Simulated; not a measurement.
# O2Na5SNi, r2SCAN: a self-consistent calculation at fixed positions

Program: an electronic-structure code (development build), plane waves with its own PAW datasets. The cell is strained, with displaced atoms. It was generated, and needn't be a real material.

## Input

Lengths are in Å, energies in eV and positions fractional. Keys for the starting density, mixing and convergence are left out.

```yaml
crystal:
  lattice:
    - [4.591681, -5.1e-05, -0.0034]
    - [-5.1e-05, 4.594636, 0.005752]
    - [-0.006042, 0.010221, 8.15497]
  atoms:
    - { symbol: O, position: [0.010879, 0.998536, 0.219185] }
    - { symbol: O, position: [0.992494, 0.019326, 0.785754] }
    - { symbol: Na, position: [0.001738, 0.508648, 0.254262] }
    - { symbol: Na, position: [0.495583, 0.003012, 0.271815] }
    - { symbol: Na, position: [0.992525, 0.483351, 0.739166] }
    - { symbol: Na, position: [0.500372, 0.00799, 0.740687] }
    - { symbol: S, position: [0.490719, 0.50155, 0.500523] }
    - { symbol: Na, position: [0.014186, 0.991899, 0.497784] }
    - { symbol: Ni, position: [0.003737, 0.001678, 0.998542] }
kpoints:
  mp_grid: { grid: [4, 4, 3], shift: [0.5, 0.5, 0.0] }
magnetization:
  spin_polarized: false
scf:
  occupations: { method: fermi_dirac }
  lower_state_search: "off"
hamiltonian:
  pseudopotentials: { kind: paw }
  xc: r2scan
basis:
  ecutwfc: 500
```

## Result

- Free energy: -15336.7326 eV per cell, -1704.0814 eV per atom (its zero depends on the PAW datasets)
- Energy extrapolated to zero smearing: -15336.6209 eV per cell
- Valence electrons: 81
- k-points at the start of the run: 24
- Spin: not polarised

Electrons near each atom are the smooth valence density's integral over a sphere (radii in Å: O 0.95, Na 1.40, S 1.32, Ni 1.38). The spheres may overlap, only waves up to 11 Å⁻¹ are summed, and the values aren't ionic charges.

| Atom | Electrons |
|---|---|
| O 1 | 5.69 |
| O 2 | 5.72 |
| Na 3 | 8.36 |
| Na 4 | 8.36 |
| Na 5 | 8.38 |
| Na 6 | 8.35 |
| S 7 | 5.27 |
| Na 8 | 8.34 |
| Ni 9 | 18.28 |

Long-wave Fourier components of the smooth valence density, as its integral over the cell times exp(-iG·r), in electrons:

| h k l | d, Å | Re | Im |
|---|---|---|---|
| 0 0 1 | 8.155 | 3.24 | 0.06 |
| 0 1 0 | 4.595 | 30.0 | -1.26 |
| 1 0 0 | 4.592 | 29.9 | -1.36 |
| 0 0 2 | 4.077 | -12.2 | 1.29 |
| 0 1 1 | 4.007 | 15.4 | -0.59 |
| 1 0 -1 | 4.004 | 16.0 | 0.62 |
| 0 1 -1 | 3.999 | 11.2 | -0.65 |
| 1 0 1 | 3.998 | 13.5 | 0.43 |
| 1 -1 0 | 3.248 | 5.91 | -1.05 |
| 1 1 0 | 3.248 | 6.10 | -1.52 |
| 0 1 2 | 3.054 | 9.42 | 3.78 |
| 1 0 -2 | 3.051 | 8.93 | -0.20 |
| 1 0 2 | 3.047 | 8.76 | -1.92 |
| 0 1 -2 | 3.046 | 9.17 | -0.80 |

This state isn't known to be the ground state.
